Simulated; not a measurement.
# Cl6Cs2Ti, PBE: a self-consistent calculation at fixed positions

Program: an electronic-structure code (development build), plane waves with its own PAW datasets. The cell is a crystal's, with a point defect. It was generated, and needn't be a real material.

## Input

Lengths are in Å, energies in eV and positions fractional. Keys for the starting density, mixing and convergence are left out.

```yaml
crystal:
  lattice:
    - [0.117767, 4.976842, 4.983055]
    - [5.149655, 0.09418, 5.006642]
    - [5.195207, 5.045981, 0.048629]
  atoms:
    - { symbol: Cl, position: [0.041053, 0.993337, 0.96224] }
    - { symbol: Cs, position: [0.218531, 0.241346, 0.261181] }
    - { symbol: Cs, position: [0.758034, 0.775631, 0.716364] }
    - { symbol: Cl, position: [0.814149, 0.224667, 0.22175] }
    - { symbol: Cl, position: [0.203331, 0.794353, 0.217116] }
    - { symbol: Cl, position: [0.274579, 0.725784, 0.805809] }
    - { symbol: Cl, position: [0.761121, 0.183167, 0.808383] }
    - { symbol: Cl, position: [0.280128, 0.201696, 0.77319] }
    - { symbol: Ti, position: [0.833191, 0.729424, 0.179738] }
kpoints:
  mp_grid: { grid: [3, 3, 3], shift: [0.5, 0.0, 0.5] }
magnetization:
  spin_polarized: false
scf:
  occupations: { method: fermi_dirac }
  lower_state_search: "off"
hamiltonian:
  pseudopotentials: { kind: paw }
  xc: pbe
basis:
  ecutwfc: 420
```

## Result

- Free energy: -20318.3193 eV per cell, -2257.5910 eV per atom (its zero depends on the PAW datasets)
- Energy extrapolated to zero smearing: -20318.1504 eV per cell
- Valence electrons: 72
- k-points at the start of the run: 14
- Spin: not polarised

Electrons near each atom are the smooth valence density's integral over a sphere (radii in Å: Cl 1.28, Cs 1.40, Ti 1.40). The spheres may overlap, only waves up to 11 Å⁻¹ are summed, and the values aren't ionic charges.

| Atom | Electrons |
|---|---|
| Cl 1 | 6.64 |
| Cs 2 | 6.71 |
| Cs 3 | 6.71 |
| Cl 4 | 6.22 |
| Cl 5 | 6.28 |
| Cl 6 | 6.29 |
| Cl 7 | 6.21 |
| Cl 8 | 6.30 |
| Ti 9 | 10.59 |

Long-wave Fourier components of the smooth valence density, as the integral over the cell of the density times exp(-iG·r), in electrons:

| h k l | d, Å | Re | Im |
|---|---|---|---|
| 1 1 1 | 5.889 | 6.84 | 3.77 |
| 0 0 1 | 5.814 | 15.2 | -2.52 |
| 0 1 0 | 5.745 | 11.4 | 4.58 |
| 1 0 0 | 5.710 | 14.3 | 1.46 |
| 0 1 1 | 5.111 | 7.18 | 6.52 |
| 1 1 0 | 4.970 | 1.14 | 2.51 |
| 1 0 1 | 4.962 | 9.21 | -8.58 |
| 1 1 2 | 3.619 | 8.02 | 7.68 |
| 1 2 1 | 3.589 | -0.75 | 0.06 |
| 1 0 -1 | 3.538 | 2.77 | 8.32 |
| 2 1 1 | 3.520 | -0.12 | -0.58 |
| 1 -1 0 | 3.504 | 6.96 | -3.85 |
| 0 1 -1 | 3.503 | 1.30 | 0.00 |
| 1 2 2 | 3.107 | -2.64 | 4.03 |

This state isn't known to be the ground state.
